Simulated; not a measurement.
# Hf2Ta, PBE: a self-consistent calculation at fixed positions

Program: an electronic-structure code (development build), plane waves with its own PAW datasets. The cell is a known structure type with other elements put in, then strained and with its atoms displaced. It was generated, and needn't be a real material.

## Input

Lengths are in Å, energies in eV and positions fractional. Keys for the starting density, mixing and convergence are left out.

```yaml
crystal:
  lattice:
    - [0.020613, 3.240859, -0.011379]
    - [3.190215, 0.020613, -0.034987]
    - [1.668253, 1.651173, -5.794818]
  atoms:
    - { symbol: Hf, position: [0.305656, 0.335272, 0.354436] }
    - { symbol: Hf, position: [0.645965, 0.624634, 0.688977] }
    - { symbol: Ta, position: [0.029109, 0.949703, 0.994917] }
kpoints:
  mp_grid: { grid: [6, 6, 3], shift: [0.5, 0.5, 0.5] }
magnetization:
  spin_polarized: false
scf:
  occupations: { method: fermi_dirac }
  lower_state_search: "off"
hamiltonian:
  pseudopotentials: { kind: paw }
  xc: pbe
basis:
  ecutwfc: 420
```

## Result

- Free energy: -41374.1214 eV per cell, -13791.3738 eV per atom (its zero depends on the PAW datasets)
- Energy extrapolated to zero smearing: -41374.0385 eV per cell
- Valence electrons: 65
- k-points at the start of the run: 54
- Spin: not polarised

Electrons near each atom are the smooth valence density's integral over a sphere (radii in Å: Hf 1.40, Ta 1.40). The spheres may overlap, only waves up to 11 Å⁻¹ are summed, and the values aren't ionic charges.

| Atom | Electrons |
|---|---|
| Hf 1 | 24.15 |
| Hf 2 | 24.30 |
| Ta 3 | 11.25 |

Long-wave Fourier components of the smooth valence density, as its integral over the cell times exp(-iG·r), in electrons:

| h k l | d, Å | Re | Im |
|---|---|---|---|
| 0 0 1 | 5.771 | -12.0 | 3.47 |
| 1 0 1 | 3.126 | -11.9 | -1.35 |
| 1 0 0 | 3.114 | -10.2 | -3.86 |
| 0 1 1 | 3.092 | -7.09 | 2.46 |
| 0 1 0 | 3.057 | -15.1 | -0.62 |
| 0 0 2 | 2.885 | -10.3 | 5.04 |
| 1 0 2 | 2.487 | 35.0 | -4.23 |
| 0 1 2 | 2.482 | 34.2 | -2.49 |
| 1 0 -1 | 2.470 | 33.6 | 7.46 |
| 0 1 -1 | 2.429 | 32.9 | 8.95 |
| 1 1 1 | 2.288 | 31.8 | 4.64 |
| 1 -1 0 | 2.259 | 31.0 | -1.36 |
| 1 1 2 | 2.142 | -11.6 | 0.70 |
| 1 1 0 | 2.112 | -6.05 | -2.30 |

This state isn't known to be the ground state.
